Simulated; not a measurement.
# As2Te2I2, r2SCAN: a self-consistent calculation at fixed positions

Program: an electronic-structure code (development build), plane waves with its own PAW datasets. The cell is a known structure type with other elements put in, then strained and with its atoms displaced. It was generated, and needn't be a real material.

## Input

Lengths are in Å, energies in eV and positions fractional. Keys for the starting density, mixing and convergence are left out.

```yaml
crystal:
  lattice:
    - [7.643033, 0.011862, 0.017108]
    - [0.431299, 6.024846, 3.982557]
    - [-1.182233, -1.026897, 3.977857]
  atoms:
    - { symbol: As, position: [0.720221, 0.504823, 0.629252] }
    - { symbol: As, position: [0.241179, 0.479222, 0.371449] }
    - { symbol: Te, position: [0.134944, 0.250233, 0.984924] }
    - { symbol: Te, position: [0.921084, 0.73466, 0.136288] }
    - { symbol: I, position: [0.649313, 0.222769, 0.219681] }
    - { symbol: I, position: [0.31159, 0.780805, 0.783208] }
kpoints:
  mp_grid: { grid: [3, 3, 5], shift: [0.5, 0.5, 0.0] }
magnetization:
  spin_polarized: false
scf:
  occupations: { method: fermi_dirac }
  lower_state_search: "off"
hamiltonian:
  pseudopotentials: { kind: paw }
  xc: r2scan
basis:
  ecutwfc: 500
```

## Result

- Free energy: -38774.0824 eV per cell, -6462.3471 eV per atom (its zero depends on the PAW datasets)
- Energy extrapolated to zero smearing: -38774.0760 eV per cell
- Valence electrons: 96
- k-points at the start of the run: 23
- Spin: not polarised

Electrons near each atom are the smooth valence density's integral over a sphere (radii in Å: As 1.40, Te 1.40, I 1.40). The spheres may overlap, only waves up to 11 Å⁻¹ are summed, and the values aren't ionic charges.

| Atom | Electrons |
|---|---|
| As 1 | 13.46 |
| As 2 | 13.74 |
| Te 3 | 13.94 |
| Te 4 | 13.92 |
| I 5 | 15.01 |
| I 6 | 15.04 |

Long-wave Fourier components of the smooth valence density, as its integral over the cell times exp(-iG·r), in electrons:

| h k l | d, Å | Re | Im |
|---|---|---|---|
| 1 0 0 | 7.259 | 5.44 | -6.00 |
| 0 1 0 | 6.827 | -22.9 | -1.42 |
| 1 1 0 | 5.412 | 4.07 | 4.58 |
| 1 -1 0 | 4.626 | -7.41 | -6.29 |
| 0 1 1 | 3.981 | 0.50 | -1.95 |
| 1 0 -1 | 3.972 | 3.43 | 1.00 |
| 0 0 1 | 3.886 | 7.69 | -7.43 |
| 1 -1 -1 | 3.875 | 4.27 | 2.19 |
| 2 0 0 | 3.629 | -28.5 | -9.77 |
| 2 1 0 | 3.434 | -19.3 | 7.42 |
| 0 2 0 | 3.413 | -20.3 | 0.66 |
| 1 2 0 | 3.293 | 4.29 | 3.21 |
| 1 1 1 | 3.201 | 27.3 | 6.46 |
| 2 0 -1 | 3.186 | 22.1 | 6.68 |

This state isn't known to be the ground state.
